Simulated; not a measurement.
# Cs4C8, PBEsol: a self-consistent calculation at fixed positions

Program: an electronic-structure code (development build), plane waves with its own PAW datasets. The cell is disordered. It was generated, and needn't be a real material.

## Input

Lengths are in Å, energies in eV and positions fractional. Keys for the starting density, mixing and convergence are left out.

```yaml
crystal:
  lattice:
    - [5.213977, -0.141195, 0.214436]
    - [-0.439711, 7.43862, 1.506187]
    - [1.807047, -0.699029, 7.269732]
  atoms:
    - { symbol: Cs, position: [0.902194, 0.404821, 0.960506] }
    - { symbol: Cs, position: [0.159409, 0.827571, 0.59566] }
    - { symbol: Cs, position: [0.230103, 0.376281, 0.373392] }
    - { symbol: Cs, position: [0.935382, 0.909804, 0.142148] }
    - { symbol: C, position: [0.486863, 0.070356, 0.974414] }
    - { symbol: C, position: [0.686913, 0.021221, 0.5436] }
    - { symbol: C, position: [0.477327, 0.743455, 0.848503] }
    - { symbol: C, position: [0.410526, 0.044579, 0.240137] }
    - { symbol: C, position: [0.649344, 0.270145, 0.535225] }
    - { symbol: C, position: [0.748227, 0.491577, 0.619861] }
    - { symbol: C, position: [0.518366, 0.661794, 0.085605] }
    - { symbol: C, position: [0.768785, 0.127246, 0.745502] }
kpoints:
  mp_grid: { grid: [4, 3, 3], shift: [0.0, 0.0, 0.5] }
magnetization:
  spin_polarized: false
scf:
  occupations: { method: fermi_dirac }
  lower_state_search: "off"
hamiltonian:
  pseudopotentials: { kind: paw }
  xc: pbesol
basis:
  ecutwfc: 420
```

## Result

- Free energy: -24285.5976 eV per cell, -2023.7998 eV per atom (its zero depends on the PAW datasets)
- Energy extrapolated to zero smearing: -24285.4920 eV per cell
- Valence electrons: 68
- k-points at the start of the run: 19
- Spin: not polarised

Electrons near each atom are the smooth valence density's integral over a sphere (radii in Å: Cs 1.40, C 1.06). The spheres may overlap, only waves up to 11 Å⁻¹ are summed, and the values aren't ionic charges.

| Atom | Electrons |
|---|---|
| Cs 1 | 6.71 |
| Cs 2 | 6.72 |
| Cs 3 | 6.73 |
| Cs 4 | 6.73 |
| C 5 | 3.21 |
| C 6 | 3.22 |
| C 7 | 3.10 |
| C 8 | 3.18 |
| C 9 | 3.26 |
| C 10 | 3.11 |
| C 11 | 3.18 |
| C 12 | 3.25 |

Long-wave Fourier components of the smooth valence density, as its integral over the cell times exp(-iG·r), in electrons:

| h k l | d, Å | Re | Im |
|---|---|---|---|
| 0 1 0 | 7.532 | 5.24 | -1.52 |
| 0 0 1 | 7.172 | -0.25 | 1.02 |
| 0 1 1 | 5.514 | -1.21 | 2.41 |
| 1 0 0 | 4.981 | -1.50 | 4.96 |
| 0 1 -1 | 4.923 | 1.43 | 5.72 |
| 1 0 1 | 4.795 | -8.39 | 3.48 |
| 1 -1 0 | 4.371 | -8.21 | 0.19 |
| 1 -1 1 | 4.093 | 1.51 | -6.76 |
| 1 1 1 | 3.999 | 0.67 | -1.39 |
| 1 1 0 | 3.967 | 2.47 | 0.43 |
| 0 2 0 | 3.766 | 3.82 | 7.06 |
| 1 0 -1 | 3.627 | 6.14 | 2.66 |
| 0 0 2 | 3.586 | 6.46 | -6.39 |
| 0 2 1 | 3.501 | 4.73 | -8.09 |

This state isn't known to be the ground state.
